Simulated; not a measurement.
# LuPt3, PBE: a self-consistent calculation at fixed positions

Program: an electronic-structure code (development build), plane waves with its own PAW datasets. The cell is a known structure type with other elements put in, then strained and with its atoms displaced. It was generated, and needn't be a real material.

## Input

Lengths are in Å, energies in eV and positions fractional. Keys for the starting density, mixing and convergence are left out.

```yaml
crystal:
  lattice:
    - [4.122772, 0.022546, 0.022875]
    - [0.022546, 4.120097, 0.0064]
    - [0.022875, 0.0064, 4.069507]
  atoms:
    - { symbol: Lu, position: [0.029986, 0.010056, 0.008633] }
    - { symbol: Pt, position: [0.989248, 0.509304, 0.537436] }
    - { symbol: Pt, position: [0.490336, 0.995266, 0.469251] }
    - { symbol: Pt, position: [0.450965, 0.483328, 0.990199] }
kpoints:
  mp_grid: { grid: [5, 5, 5], shift: [0.5, 0.5, 0.0] }
magnetization:
  spin_polarized: false
scf:
  occupations: { method: gaussian, width: 0.2297 }
  lower_state_search: "off"
hamiltonian:
  pseudopotentials: { kind: paw }
  xc: pbe
basis:
  ecutwfc: 420
```

## Result

- Free energy: -52305.0081 eV per cell, -13076.2520 eV per atom (its zero depends on the PAW datasets)
- Energy extrapolated to zero smearing: -52304.9659 eV per cell
- Valence electrons: 79
- k-points at the start of the run: 63
- Spin: not polarised

Electrons near each atom are the smooth valence density's integral over a sphere (radii in Å: Lu 1.40, Pt 1.40). The spheres may overlap, only waves up to 11 Å⁻¹ are summed, and the values aren't ionic charges.

| Atom | Electrons |
|---|---|
| Lu 1 | 23.21 |
| Pt 2 | 17.01 |
| Pt 3 | 17.00 |
| Pt 4 | 17.05 |

Long-wave Fourier components of the smooth valence density, as its integral over the cell times exp(-iG·r), in electrons:

| h k l | d, Å | Re | Im |
|---|---|---|---|
| 1 0 0 | 4.122 | 6.71 | -7.84 |
| 0 1 0 | 4.120 | 6.47 | -1.50 |
| 0 0 1 | 4.069 | 6.98 | 0.30 |
| 1 1 0 | 2.930 | 4.95 | -1.03 |
| 1 0 1 | 2.912 | 6.38 | -3.47 |
| 0 1 1 | 2.900 | 6.18 | -9.12 |
| 1 -1 0 | 2.898 | 6.09 | -1.65 |
| 0 1 -1 | 2.891 | 6.33 | 2.96 |
| 1 0 -1 | 2.880 | 6.91 | -9.35 |
| 1 1 1 | 2.389 | 37.6 | -0.12 |
| 1 -1 1 | 2.367 | 38.6 | 0.50 |
| 1 1 -1 | 2.366 | 38.3 | 1.14 |
| 1 -1 -1 | 2.354 | 38.4 | 1.71 |
| 2 0 0 | 2.061 | 30.8 | 0.86 |

This state isn't known to be the ground state.
